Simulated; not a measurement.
# Ce2P3GaO12H4, r2SCAN: a self-consistent calculation at fixed positions

Program: an electronic-structure code (development build), plane waves with its own PAW datasets. The cell is a crystal's, with a point defect. It was generated, and needn't be a real material.

## Input

Lengths are in Å, energies in eV and positions fractional. Keys for the starting density, mixing and convergence are left out.

```yaml
crystal:
  lattice:
    - [2.882883, 4.919919, -0.086038]
    - [-2.959521, 4.866146, 5.624338]
    - [3.055765, -5.117753, 5.893961]
  atoms:
    - { symbol: Ce, position: [0.99503, 0.230501, 0.23994], spin: 1.0 }
    - { symbol: Ce, position: [0.00075, 0.742891, 0.739507], spin: -1.0 }
    - { symbol: P, position: [0.686867, 0.928874, 0.288861] }
    - { symbol: Ga, position: [0.659531, 0.449034, 0.765295] }
    - { symbol: P, position: [0.339414, 0.582529, 0.227705] }
    - { symbol: P, position: [0.323003, 0.045776, 0.728797] }
    - { symbol: O, position: [0.814619, 0.036048, 0.22832] }
    - { symbol: O, position: [0.819865, 0.558105, 0.71975] }
    - { symbol: O, position: [0.344991, 0.066681, 0.239213] }
    - { symbol: O, position: [0.380425, 0.535286, 0.721813] }
    - { symbol: O, position: [0.822909, 0.817997, 0.453598] }
    - { symbol: O, position: [0.810546, 0.349722, 0.938093] }
    - { symbol: O, position: [0.620178, 0.46269, 0.282901] }
    - { symbol: O, position: [0.629805, 0.947348, 0.743571] }
    - { symbol: O, position: [0.182962, 0.461728, 0.260416] }
    - { symbol: O, position: [0.184718, 0.94585, 0.772169] }
    - { symbol: O, position: [0.185891, 0.696007, 0.062929] }
    - { symbol: O, position: [0.182802, 0.154337, 0.530118] }
    - { symbol: H, position: [0.646094, 0.792964, 0.123701] }
    - { symbol: H, position: [0.659502, 0.318622, 0.637261] }
    - { symbol: H, position: [0.361281, 0.697564, 0.360656] }
    - { symbol: H, position: [0.340506, 0.200293, 0.884896] }
kpoints:
  mp_grid: { grid: [4, 3, 3], shift: [0.5, 0.5, 0.5] }
magnetization:
  spin_polarized: true
scf:
  occupations: { method: fermi_dirac, width: 0.1069 }
hamiltonian:
  pseudopotentials: { kind: paw }
  xc: r2scan
basis:
  ecutwfc: 500
```

## Result

- Free energy: -26133.8885 eV per cell, -1187.9040 eV per atom (its zero depends on the PAW datasets)
- Energy extrapolated to zero smearing: -26133.8153 eV per cell
- Valence electrons: 128
- k-points at the start of the run: 18
- Spin: collinear
- Total spin moment of the cell: about -2.0 μB

Electrons near each atom are the smooth valence density's integral over a sphere (radii in Å: Ce 1.40, P 1.39, Ga 1.40, O 0.95, H 0.66). The spheres may overlap, only waves up to 11 Å⁻¹ are summed, and the values aren't ionic charges. The spin moments are the program's own, from other spheres that don't overlap.

| Atom | Electrons | Spin moment, μB |
|---|---|---|
| Ce 1 | 9.42 | 0.03 |
| Ce 2 | 9.47 | -0.01 |
| P 3 | 8.04 | 0.00 |
| Ga 4 | 17.30 | -0.09 |
| P 5 | 9.06 | 0.00 |
| P 6 | 7.92 | 0.00 |
| O 7 | 6.01 | 0.00 |
| O 8 | 5.92 | -0.09 |
| O 9 | 5.76 | -0.01 |
| O 10 | 6.04 | -0.26 |
| O 11 | 5.99 | 0.00 |
| O 12 | 5.90 | -0.37 |
| O 13 | 5.93 | -0.06 |
| O 14 | 5.81 | -0.01 |
| O 15 | 5.78 | -0.15 |
| O 16 | 6.07 | 0.00 |
| O 17 | 5.94 | -0.04 |
| O 18 | 5.75 | -0.01 |
| H 19 | 0.57 | 0.00 |
| H 20 | 0.62 | -0.34 |
| H 21 | 0.77 | 0.00 |
| H 22 | 0.56 | 0.00 |

Long-wave Fourier components of the smooth valence density, as its integral over the cell times exp(-iG·r), in electrons:

| h k l | d, Å | Re | Im |
|---|---|---|---|
| 0 0 1 | 7.789 | -2.18 | 7.30 |
| 0 1 0 | 7.513 | -7.06 | 1.01 |
| 0 1 1 | 5.754 | -20.7 | -10.8 |
| 1 0 -1 | 5.170 | 9.24 | 4.44 |
| 0 1 -1 | 5.116 | 6.68 | 7.71 |
| 1 1 0 | 5.048 | 7.90 | -6.61 |
| 1 0 0 | 5.008 | 6.76 | 6.17 |
| 1 1 -1 | 4.951 | 5.54 | -5.67 |
| 0 0 2 | 3.894 | -52.5 | -1.06 |
| 1 0 -2 | 3.837 | 17.9 | -3.93 |
| 1 -1 -1 | 3.794 | -51.2 | 0.28 |
| 1 1 1 | 3.762 | 18.9 | 2.97 |
| 0 2 0 | 3.756 | 20.6 | 2.53 |
| 1 2 0 | 3.674 | -49.2 | 1.91 |

This state isn't known to be the ground state. An open f shell has many self-consistent states, and a run often ends in a higher one.
